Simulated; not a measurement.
# Se8Nd4Cu4, PBE: a self-consistent calculation at fixed positions

Program: an electronic-structure code (development build), plane waves with its own PAW datasets. The cell is strained, with displaced atoms. It was generated, and needn't be a real material.

## Input

Lengths are in Å, energies in eV and positions fractional. Keys for the starting density, mixing and convergence are left out.

```yaml
crystal:
  lattice:
    - [7.026353, 0.034507, -0.026536]
    - [0.038243, 7.463802, -0.117843]
    - [-0.982943, -0.116502, 6.984899]
  atoms:
    - { symbol: Se, position: [0.369158, 0.605578, 0.675837] }
    - { symbol: Se, position: [0.562545, 0.116936, 0.765674] }
    - { symbol: Se, position: [0.623537, 0.416117, 0.271437] }
    - { symbol: Se, position: [0.410029, 0.919838, 0.25443] }
    - { symbol: Nd, position: [0.819831, 0.057682, 0.203801] }
    - { symbol: Nd, position: [0.183922, 0.562579, 0.319497] }
    - { symbol: Nd, position: [0.202045, 0.963741, 0.805901] }
    - { symbol: Nd, position: [0.799709, 0.461623, 0.678389] }
    - { symbol: Cu, position: [0.420898, 0.165585, 0.484726] }
    - { symbol: Cu, position: [0.568941, 0.676433, 0.029183] }
    - { symbol: Cu, position: [0.550176, 0.83361, 0.51358] }
    - { symbol: Cu, position: [0.418978, 0.341862, 0.93963] }
    - { symbol: Se, position: [0.087473, 0.189209, 0.522919] }
    - { symbol: Se, position: [0.893524, 0.719174, 0.998261] }
    - { symbol: Se, position: [0.913304, 0.797159, 0.496816] }
    - { symbol: Se, position: [0.061292, 0.30882, 0.979291] }
kpoints:
  mp_grid: { grid: [3, 3, 3], shift: [0.0, 0.0, 0.0] }
magnetization:
  spin_polarized: false
scf:
  occupations: { method: fermi_dirac }
  lower_state_search: "off"
hamiltonian:
  pseudopotentials: { kind: paw }
  xc: pbe
basis:
  ecutwfc: 420
```

## Result

- Free energy: -99587.5841 eV per cell, -6224.2240 eV per atom (its zero depends on the PAW datasets)
- Energy extrapolated to zero smearing: -99586.2731 eV per cell
- Valence electrons: 260
- k-points at the start of the run: 14
- Spin: not polarised

Electrons near each atom are the smooth valence density's integral over a sphere (radii in Å: Se 1.40, Nd 1.40, Cu 1.40). The spheres may overlap, only waves up to 11 Å⁻¹ are summed, and the values aren't ionic charges.

| Atom | Electrons |
|---|---|
| Se 1 | 15.13 |
| Se 2 | 15.34 |
| Se 3 | 15.01 |
| Se 4 | 15.39 |
| Nd 5 | 11.50 |
| Nd 6 | 11.51 |
| Nd 7 | 11.55 |
| Nd 8 | 11.48 |
| Cu 9 | 18.84 |
| Cu 10 | 18.41 |
| Cu 11 | 18.86 |
| Cu 12 | 18.44 |
| Se 13 | 15.21 |
| Se 14 | 15.13 |
| Se 15 | 15.14 |
| Se 16 | 15.10 |

Long-wave Fourier components of the smooth valence density, as its integral over the cell times exp(-iG·r), in electrons:

| h k l | d, Å | Re | Im |
|---|---|---|---|
| 0 1 0 | 7.461 | 1.61 | 1.30 |
| 0 0 1 | 6.979 | -11.7 | 5.29 |
| 1 0 0 | 6.954 | -44.0 | -3.51 |
| 1 0 -1 | 5.321 | -5.95 | 9.99 |
| 0 1 -1 | 5.179 | -39.0 | -0.82 |
| 1 1 0 | 5.101 | -25.5 | -6.49 |
| 1 -1 0 | 5.073 | 19.2 | -3.82 |
| 0 1 1 | 5.018 | -17.8 | -5.04 |
| 1 0 1 | 4.608 | 17.2 | 7.18 |
| 1 1 -1 | 4.391 | 12.0 | 4.53 |
| 1 -1 -1 | 4.275 | 11.1 | -2.92 |
| 1 -1 1 | 3.951 | 26.7 | 5.34 |
| 1 1 1 | 3.890 | 6.78 | -2.49 |
| 0 2 0 | 3.730 | -27.8 | -3.20 |

This state isn't known to be the ground state.
